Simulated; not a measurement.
# As2Co2Li2, a composed functional: a self-consistent calculation at fixed positions

Program: an electronic-structure code (development build), plane waves with its own PAW datasets. The cell is a known structure type with other elements put in, at an estimated volume. It was generated, and needn't be a real material.

## Input

Lengths are in Å, energies in eV and positions fractional. Keys for the starting density, mixing and convergence are left out.

```yaml
crystal:
  lattice:
    - [3.71852041, 0.0, 0.0]
    - [0.0, 3.71852041, 0.0]
    - [0.0, 0.0, 6.23250422]
  atoms:
    - { symbol: As, position: [0.25, 0.25, 0.23626] }
    - { symbol: As, position: [0.75, 0.75, 0.76374] }
    - { symbol: Co, position: [0.75, 0.25, 0.0], spin: 3.0 }
    - { symbol: Co, position: [0.25, 0.75, 0.0], spin: -3.0 }
    - { symbol: Li, position: [0.25, 0.25, 0.655] }
    - { symbol: Li, position: [0.75, 0.75, 0.345] }
kpoints:
  mp_grid: { grid: [5, 5, 3], shift: [0, 0, 0] }
magnetization:
  spin_polarized: true
scf:
  occupations: { method: fermi_dirac }
hamiltonian:
  pseudopotentials: { kind: paw }
  xc:
    exchange: pbe
    correlation: pbe
    exx: { coeff: 0.38, omega: 0.269 }
basis:
  ecutwfc: 420
```

## Result

- Free energy: -20375.4460 eV per cell, -3395.9077 eV per atom (its zero depends on the PAW datasets)
- Energy extrapolated to zero smearing: -20375.4316 eV per cell
- Valence electrons: 70
- k-points at the start of the run: 12
- Spin: collinear
- Total spin moment of the cell: about 0.0 μB

Electrons near each atom are the smooth valence density's integral over a sphere (radii in Å: As 1.40, Co 1.39, Li 1.40). The spheres may overlap, only waves up to 11 Å⁻¹ are summed, and the values aren't ionic charges. The spin moments are the program's own, from other spheres that don't overlap.

| Atom | Electrons | Spin moment, μB |
|---|---|---|
| As 1 | 14.48 | 0.00 |
| As 2 | 14.48 | 0.00 |
| Co 3 | 16.87 | -2.29 |
| Co 4 | 16.87 | 2.29 |
| Li 5 | 2.77 | 0.00 |
| Li 6 | 2.77 | 0.00 |

Long-wave Fourier components of the smooth valence density, as its integral over the cell times exp(-iG·r), in electrons:

| h k l | d, Å | Re | Im |
|---|---|---|---|
| 0 0 1 | 6.232 | 30.7 | 0.00 |
| 0 1 1 | 3.193 | -17.8 | 0.00 |
| 0 1 -1 | 3.193 | 17.8 | 0.00 |
| 1 0 1 | 3.193 | -17.8 | 0.00 |
| 1 0 -1 | 3.193 | 17.8 | 0.00 |
| 0 0 2 | 3.116 | 3.78 | 0.00 |
| 1 1 0 | 2.629 | 1.44 | 0.00 |
| 1 -1 0 | 2.629 | -1.44 | 0.00 |
| 1 1 1 | 2.423 | 22.5 | 0.00 |
| 1 1 -1 | 2.423 | 22.5 | 0.00 |
| 1 -1 1 | 2.423 | -22.5 | 0.00 |
| 1 -1 -1 | 2.423 | -22.5 | 0.00 |
| 0 1 2 | 2.388 | -5.95 | 0.00 |
| 0 1 -2 | 2.388 | 5.95 | 0.00 |

This state isn't known to be the ground state.
